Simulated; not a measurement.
# Rh3H2, LC-ωPBE: a self-consistent calculation at fixed positions

Program: an electronic-structure code (development build), plane waves with its own PAW datasets. The cell is a crystal's, with a point defect. It was generated, and needn't be a real material.

## Input

Lengths are in Å, energies in eV and positions fractional. Keys for the starting density, mixing and convergence are left out.

```yaml
crystal:
  lattice:
    - [-3.342212, -0.085399, 4.310919]
    - [1.604998, -1.78523, 2.136791]
    - [1.592424, 1.674683, 2.058655]
  atoms:
    - { symbol: Rh, position: [0.118081, 0.595455, 0.632801] }
    - { symbol: Rh, position: [0.598713, 0.095722, 0.085833] }
    - { symbol: Rh, position: [0.874419, 0.407216, 0.275304] }
    - { symbol: H, position: [0.0288, 0.012659, 0.94795] }
    - { symbol: H, position: [0.579245, 0.460118, 0.490228] }
kpoints:
  mp_grid: { grid: [2, 4, 4], shift: [0, 0, 0] }
magnetization:
  spin_polarized: false
scf:
  occupations: { method: gaussian, width: 0.0103 }
hamiltonian:
  pseudopotentials: { kind: paw }
  xc: lc_wpbe
basis:
  ecutwfc: 420
```

## Result

The hybrid ran on the mesh above. Its free energy and density were then corrected to a 4×6×6 mesh, by adding the change that a PBE run showed between the two meshes.

- Free energy: -19224.7196 eV per cell, -3844.9439 eV per atom (its zero depends on the PAW datasets)
- Valence electrons: 53
- k-points at the start of the run: 20
- Spin: not polarised

Electrons near each atom are the smooth valence density's integral over a sphere (radii in Å: Rh 1.40, H 0.66). The spheres may overlap, only waves up to 11 Å⁻¹ are summed, and the values aren't ionic charges.

| Atom | Electrons |
|---|---|
| Rh 1 | 17.03 |
| Rh 2 | 16.73 |
| Rh 3 | 17.77 |
| H 4 | 0.67 |
| H 5 | 0.76 |

Long-wave Fourier components of the smooth valence density, as its integral over the cell times exp(-iG·r), in electrons:

| h k l | d, Å | Re | Im |
|---|---|---|---|
| 1 0 0 | 5.270 | 9.16 | 9.18 |
| 0 1 0 | 2.907 | -8.61 | -5.99 |
| 0 0 1 | 2.816 | 0.29 | -7.48 |
| 1 1 0 | 2.744 | -6.52 | 8.99 |
| 2 0 0 | 2.635 | 4.64 | -9.64 |
| 1 0 1 | 2.623 | 2.87 | 10.4 |
| 1 1 1 | 2.566 | -12.1 | 4.88 |
| 0 1 1 | 2.548 | 2.33 | -8.86 |
| 1 -1 0 | 2.385 | -24.3 | -0.84 |
| 1 0 -1 | 2.365 | -22.8 | 4.30 |
| 2 1 0 | 2.135 | 5.66 | -6.52 |
| 2 1 1 | 2.124 | -18.4 | -10.1 |
| 1 -1 -1 | 2.093 | 1.86 | -5.42 |
| 2 0 1 | 2.056 | 10.3 | -2.42 |

This state isn't known to be the ground state.
